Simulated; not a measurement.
# SeO4Cu, PBE: a self-consistent calculation at fixed positions

Program: an electronic-structure code (development build), plane waves with its own PAW datasets. The cell is a known structure type with other elements put in, at an estimated volume. It was generated, and needn't be a real material.

## Input

Lengths are in Å, energies in eV and positions fractional. Keys for the starting density, mixing and convergence are left out.

```yaml
crystal:
  lattice:
    - [0.0, 3.690757, 3.690757]
    - [3.690757, 0.0, 3.690757]
    - [3.690757, 3.690757, 0.0]
  atoms:
    - { symbol: Se, position: [0.0, 0.0, 0.0] }
    - { symbol: O, position: [0.88, 0.88, 0.88] }
    - { symbol: O, position: [0.88, 0.88, 0.36] }
    - { symbol: O, position: [0.36, 0.88, 0.88] }
    - { symbol: O, position: [0.88, 0.36, 0.88] }
    - { symbol: Cu, position: [0.75, 0.75, 0.75], spin: 1.0 }
kpoints:
  mp_grid: { grid: [4, 4, 4], shift: [0.0, 0.0, 0.0] }
magnetization:
  spin_polarized: true
scf:
  occupations: { method: fermi_dirac, width: 0.0754 }
hamiltonian:
  pseudopotentials: { kind: paw }
  xc: pbe
basis:
  ecutwfc: 420
```

## Result

- Free energy: -14352.2308 eV per cell, -2392.0385 eV per atom (its zero depends on the PAW datasets)
- Energy extrapolated to zero smearing: -14352.2025 eV per cell
- Valence electrons: 59
- k-points at the start of the run: 8
- Spin: collinear
- Total spin moment of the cell: about 1.0 μB

Electrons near each atom are the smooth valence density's integral over a sphere (radii in Å: Se 1.40, O 0.95, Cu 1.40). The spheres may overlap, only waves up to 11 Å⁻¹ are summed, and the values aren't ionic charges. The spin moments are the program's own, from other spheres that don't overlap.

| Atom | Electrons | Spin moment, μB |
|---|---|---|
| Se 1 | 20.34 | 0.00 |
| O 2 | 6.16 | 0.06 |
| O 3 | 6.16 | 0.06 |
| O 4 | 6.16 | 0.06 |
| O 5 | 6.16 | 0.06 |
| Cu 6 | 21.67 | 0.62 |

Long-wave Fourier components of the smooth valence density, as its integral over the cell times exp(-iG·r), in electrons:

| h k l | d, Å | Re | Im |
|---|---|---|---|
| 0 1 0 | 4.262 | 20.6 | 23.0 |
| 1 0 0 | 4.262 | 20.6 | 23.0 |
| 0 0 1 | 4.262 | 20.6 | 23.0 |
| 1 1 1 | 4.262 | 20.6 | -23.0 |
| 1 1 0 | 3.691 | -2.54 | 0.00 |
| 0 1 1 | 3.691 | -2.54 | 0.00 |
| 1 0 1 | 3.691 | -2.54 | 0.00 |
| 1 -1 0 | 2.610 | 23.1 | 0.00 |
| 1 2 1 | 2.610 | 23.1 | 0.00 |
| 2 1 1 | 2.610 | 23.1 | 0.00 |
| 0 1 -1 | 2.610 | 23.1 | 0.00 |
| 1 0 -1 | 2.610 | 23.1 | 0.00 |
| 1 1 2 | 2.610 | 23.1 | 0.00 |
| 0 2 1 | 2.226 | 3.80 | -7.15 |

This state isn't known to be the ground state.
